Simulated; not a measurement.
# Mn2Cl4, PBE: a self-consistent calculation at fixed positions

Program: an electronic-structure code (development build), plane waves with its own PAW datasets. The cell is a known structure type with other elements put in, at an estimated volume. It was generated, and needn't be a real material.

## Input

Lengths are in Å, energies in eV and positions fractional. Keys for the starting density, mixing and convergence are left out.

```yaml
crystal:
  lattice:
    - [1.04315491, -3.45510567, 0.0]
    - [-1.01431027, -0.30623763, 6.10201865]
    - [5.21477757, 1.57443402, 3.05100933]
  atoms:
    - { symbol: Mn, position: [0.0, 0.0, 0.0] }
    - { symbol: Mn, position: [0.5, 0.5, 0.0] }
    - { symbol: Cl, position: [0.0, 0.75, 0.75] }
    - { symbol: Cl, position: [0.5, 0.25, 0.75] }
    - { symbol: Cl, position: [0.0, 0.25, 0.25] }
    - { symbol: Cl, position: [0.5, 0.75, 0.25] }
kpoints:
  mp_grid: { grid: [5, 3, 3], shift: [0.5, 0.0, 0.5] }
magnetization:
  spin_polarized: false
scf:
  occupations: { method: fermi_dirac, width: 0.1284 }
hamiltonian:
  pseudopotentials: { kind: paw }
  xc: pbe
basis:
  ecutwfc: 420
```

## Result

- Free energy: -12117.1629 eV per cell, -2019.5271 eV per atom (its zero depends on the PAW datasets)
- Energy extrapolated to zero smearing: -12116.8568 eV per cell
- Valence electrons: 58
- k-points at the start of the run: 15
- Spin: not polarised

Electrons near each atom are the smooth valence density's integral over a sphere (radii in Å: Mn 1.40, Cl 1.28). The spheres may overlap, only waves up to 11 Å⁻¹ are summed, and the values aren't ionic charges.

| Atom | Electrons |
|---|---|
| Mn 1 | 14.05 |
| Mn 2 | 14.05 |
| Cl 3 | 6.16 |
| Cl 4 | 6.16 |
| Cl 5 | 6.16 |
| Cl 6 | 6.16 |

Long-wave Fourier components of the smooth valence density, as its integral over the cell times exp(-iG·r), in electrons:

| h k l | d, Å | Re | Im |
|---|---|---|---|
| 0 0 1 | 5.889 | 26.7 | 0.00 |
| 1 1 0 | 3.070 | 21.0 | 0.00 |
| 1 -1 0 | 3.070 | 21.0 | 0.00 |
| 0 2 1 | 3.051 | 20.9 | 0.00 |
| 0 0 2 | 2.945 | 7.01 | 0.00 |
| 1 1 1 | 2.941 | 6.97 | 0.00 |
| 1 -1 -1 | 2.941 | 6.97 | 0.00 |
| 0 2 0 | 2.921 | 7.03 | 0.00 |
| 1 1 -1 | 2.546 | 29.0 | 0.00 |
| 1 -1 1 | 2.546 | 29.0 | 0.00 |
| 0 2 2 | 2.538 | 28.9 | 0.00 |
| 1 1 2 | 2.339 | 17.3 | 0.00 |
| 1 -1 -2 | 2.339 | 17.3 | 0.00 |
| 0 2 -1 | 2.327 | 17.2 | 0.00 |

This state isn't known to be the ground state.
